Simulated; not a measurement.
# F6Na2Cr2, r2SCAN: a self-consistent calculation at fixed positions

Program: an electronic-structure code (development build), plane waves with its own PAW datasets. The cell is a known structure type with other elements put in, at an estimated volume. It was generated, and needn't be a real material.

## Input

Lengths are in Å, energies in eV and positions fractional. Keys for the starting density, mixing and convergence are left out.

```yaml
crystal:
  lattice:
    - [3.01980894, 0.0, 0.0]
    - [1.50990447, -5.01859463, 0.0]
    - [0.0, 0.0, -7.38613986]
  atoms:
    - { symbol: F, position: [0.9251, 0.1498, 0.75] }
    - { symbol: F, position: [0.0749, 0.8502, 0.25] }
    - { symbol: F, position: [0.6245, 0.751, 0.9431] }
    - { symbol: F, position: [0.3755, 0.249, 0.4431] }
    - { symbol: F, position: [0.3755, 0.249, 0.0569] }
    - { symbol: F, position: [0.6245, 0.751, 0.5569] }
    - { symbol: Na, position: [0.2558, 0.4884, 0.75] }
    - { symbol: Na, position: [0.7442, 0.5116, 0.25] }
    - { symbol: Cr, position: [0.0, 0.0, 0.0] }
    - { symbol: Cr, position: [0.0, 0.0, 0.5] }
kpoints:
  mp_grid: { grid: [6, 4, 3], shift: [0.5, 0.5, 0.0] }
magnetization:
  spin_polarized: false
scf:
  occupations: { method: methfessel_paxton, width: 0.2584 }
  lower_state_search: "off"
hamiltonian:
  pseudopotentials: { kind: paw }
  xc: r2scan
basis:
  ecutwfc: 500
```

## Result

- Free energy: -14606.2888 eV per cell, -1460.6289 eV per atom (its zero depends on the PAW datasets)
- Energy extrapolated to zero smearing: -14606.2663 eV per cell
- Valence electrons: 88
- k-points at the start of the run: 24
- Spin: not polarised

Electrons near each atom are the smooth valence density's integral over a sphere (radii in Å: F 0.96, Na 1.40, Cr 1.40). The spheres may overlap, only waves up to 11 Å⁻¹ are summed, and the values aren't ionic charges.

| Atom | Electrons |
|---|---|
| F 1 | 6.79 |
| F 2 | 6.79 |
| F 3 | 6.78 |
| F 4 | 6.78 |
| F 5 | 6.78 |
| F 6 | 6.78 |
| Na 7 | 8.35 |
| Na 8 | 8.35 |
| Cr 9 | 13.85 |
| Cr 10 | 13.85 |

Long-wave Fourier components of the smooth valence density, as its integral over the cell times exp(-iG·r), in electrons:

| h k l | d, Å | Re | Im |
|---|---|---|---|
| 0 1 0 | 5.019 | 15.8 | 0.00 |
| 0 1 1 | 4.151 | 2.42 | 0.00 |
| 0 1 -1 | 4.151 | -2.42 | 0.00 |
| 0 0 2 | 3.693 | 12.7 | 0.00 |
| 0 1 2 | 2.974 | 25.5 | 0.00 |
| 0 1 -2 | 2.974 | 25.5 | 0.00 |
| 1 0 0 | 2.892 | 12.2 | 0.00 |
| 1 1 0 | 2.892 | 12.2 | 0.00 |
| 1 0 1 | 2.693 | 2.94 | 0.00 |
| 1 0 -1 | 2.693 | -2.94 | 0.00 |
| 1 1 1 | 2.693 | -2.94 | 0.00 |
| 1 1 -1 | 2.693 | 2.94 | 0.00 |
| 0 2 0 | 2.509 | 5.94 | 0.00 |
| 0 2 1 | 2.376 | 7.12 | 0.00 |

This state isn't known to be the ground state.
